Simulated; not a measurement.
# V2I4Se4, r2SCAN: a self-consistent calculation at fixed positions

Program: an electronic-structure code (development build), plane waves with its own PAW datasets. The cell is a known structure type with other elements put in, then strained and with its atoms displaced. It was generated, and needn't be a real material.

## Input

Lengths are in Å, energies in eV and positions fractional. Keys for the starting density, mixing and convergence are left out.

```yaml
crystal:
  lattice:
    - [6.894425, -0.127389, 0.134009]
    - [3.558855, -6.299436, 0.031219]
    - [2.592269, -0.090645, -7.020347]
  atoms:
    - { symbol: V, position: [0.106581, 0.775978, 0.985728] }
    - { symbol: V, position: [0.916385, 0.233736, 0.971308] }
    - { symbol: I, position: [0.064628, 0.516122, 0.792364] }
    - { symbol: I, position: [0.407453, 0.5775, 0.226789] }
    - { symbol: I, position: [0.019707, 0.398327, 0.266834] }
    - { symbol: I, position: [0.568259, 0.415902, 0.763564] }
    - { symbol: Se, position: [0.850922, 0.000444, 0.352684] }
    - { symbol: Se, position: [0.154387, 0.979606, 0.710766] }
    - { symbol: Se, position: [0.691177, 0.947289, 0.116851] }
    - { symbol: Se, position: [0.370319, 0.993967, 0.869175] }
kpoints:
  mp_grid: { grid: [3, 3, 3], shift: [0.0, 0.5, 0.0] }
magnetization:
  spin_polarized: false
scf:
  occupations: { method: fermi_dirac }
  lower_state_search: "off"
hamiltonian:
  pseudopotentials: { kind: paw }
  xc: r2scan
basis:
  ecutwfc: 500
```

## Result

- Free energy: -57860.1448 eV per cell, -5786.0145 eV per atom (its zero depends on the PAW datasets)
- Energy extrapolated to zero smearing: -57860.1005 eV per cell
- Valence electrons: 158
- k-points at the start of the run: 14
- Spin: not polarised

Electrons near each atom are the smooth valence density's integral over a sphere (radii in Å: V 1.40, I 1.40, Se 1.40). The spheres may overlap, only waves up to 11 Å⁻¹ are summed, and the values aren't ionic charges.

| Atom | Electrons |
|---|---|
| V 1 | 12.12 |
| V 2 | 11.89 |
| I 3 | 15.16 |
| I 4 | 15.05 |
| I 5 | 15.03 |
| I 6 | 15.08 |
| Se 7 | 14.76 |
| Se 8 | 15.26 |
| Se 9 | 14.93 |
| Se 10 | 15.06 |

Long-wave Fourier components of the smooth valence density, as its integral over the cell times exp(-iG·r), in electrons:

| h k l | d, Å | Re | Im |
|---|---|---|---|
| 0 0 1 | 7.069 | 37.6 | 6.08 |
| 0 1 0 | 6.232 | 7.15 | -0.94 |
| 1 1 0 | 5.844 | 17.9 | 2.12 |
| 1 0 0 | 5.702 | 22.3 | -8.08 |
| 1 1 1 | 5.363 | 16.8 | 2.01 |
| 1 0 1 | 5.211 | 25.6 | -7.14 |
| 0 1 1 | 4.704 | 10.5 | 6.61 |
| 0 1 -1 | 4.646 | -0.48 | 2.87 |
| 1 1 -1 | 3.959 | -23.5 | -5.40 |
| 1 0 -1 | 3.931 | -23.7 | -1.71 |
| 1 2 0 | 3.551 | -19.0 | 1.82 |
| 0 0 2 | 3.534 | -39.2 | 17.7 |
| 1 1 2 | 3.529 | 3.41 | 2.13 |
| 1 0 2 | 3.473 | 11.2 | 25.4 |

This state isn't known to be the ground state.
